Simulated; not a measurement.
# InTbAu2, a composed functional: a self-consistent calculation at fixed positions

Program: an electronic-structure code (development build), plane waves with its own PAW datasets. The cell is strained, with displaced atoms. It was generated, and needn't be a real material.

## Input

Lengths are in Å, energies in eV and positions fractional. Keys for the starting density, mixing and convergence are left out.

```yaml
crystal:
  lattice:
    - [0.029082, 3.451265, 3.467223]
    - [3.30391, -0.016166, 3.512472]
    - [3.312592, 3.505196, -0.024848]
  atoms:
    - { symbol: In, position: [0.027016, 0.994768, 0.025936] }
    - { symbol: Tb, position: [0.469144, 0.504186, 0.516169] }
    - { symbol: Au, position: [0.251181, 0.264691, 0.280993] }
    - { symbol: Au, position: [0.725006, 0.742642, 0.761561] }
kpoints:
  mp_grid: { grid: [5, 5, 5], shift: [0.0, 0.5, 0.0] }
magnetization:
  spin_polarized: false
scf:
  occupations: { method: fermi_dirac, width: 0.069 }
  lower_state_search: "off"
hamiltonian:
  pseudopotentials: { kind: paw }
  xc:
    exchange: { pbe: { weight: 1.0, kappa: 1.02, mu: 0.1091 } }
    correlation: lyp
basis:
  ecutwfc: 420
```

## Result

- Free energy: -41204.5166 eV per cell, -10301.1292 eV per atom (its zero depends on the PAW datasets)
- Energy extrapolated to zero smearing: -41204.2492 eV per cell
- Valence electrons: 70
- k-points at the start of the run: 63
- Spin: not polarised

Electrons near each atom are the smooth valence density's integral over a sphere (radii in Å: In 1.40, Tb 1.40, Au 1.40). The spheres may overlap, only waves up to 11 Å⁻¹ are summed, and the values aren't ionic charges.

| Atom | Electrons |
|---|---|
| In 1 | 11.56 |
| Tb 2 | 17.02 |
| Au 3 | 17.96 |
| Au 4 | 17.96 |

Long-wave Fourier components of the smooth valence density, as the integral over the cell of the density times exp(-iG·r), in electrons:

| h k l | d, Å | Re | Im |
|---|---|---|---|
| 0 0 1 | 3.985 | -6.47 | 0.14 |
| 0 1 0 | 3.971 | -6.65 | 0.71 |
| 1 1 1 | 3.950 | 0.94 | -4.15 |
| 1 0 0 | 3.905 | -6.84 | -4.39 |
| 1 1 0 | 3.502 | -4.87 | -0.34 |
| 1 0 1 | 3.486 | -5.14 | -0.04 |
| 0 1 1 | 3.293 | -4.36 | 1.28 |
| 0 1 -1 | 2.496 | 35.2 | 4.10 |
| 2 1 1 | 2.446 | 32.9 | -0.40 |
| 1 1 2 | 2.407 | 32.3 | -6.83 |
| 1 2 1 | 2.406 | 33.0 | -3.07 |
| 1 0 -1 | 2.392 | 33.0 | 6.53 |
| 1 -1 0 | 2.381 | 33.1 | 2.67 |
| 1 2 0 | 2.111 | 0.26 | -1.61 |

This state isn't known to be the ground state. Spin polarisation was switched off, and a magnetic state may lie much lower.
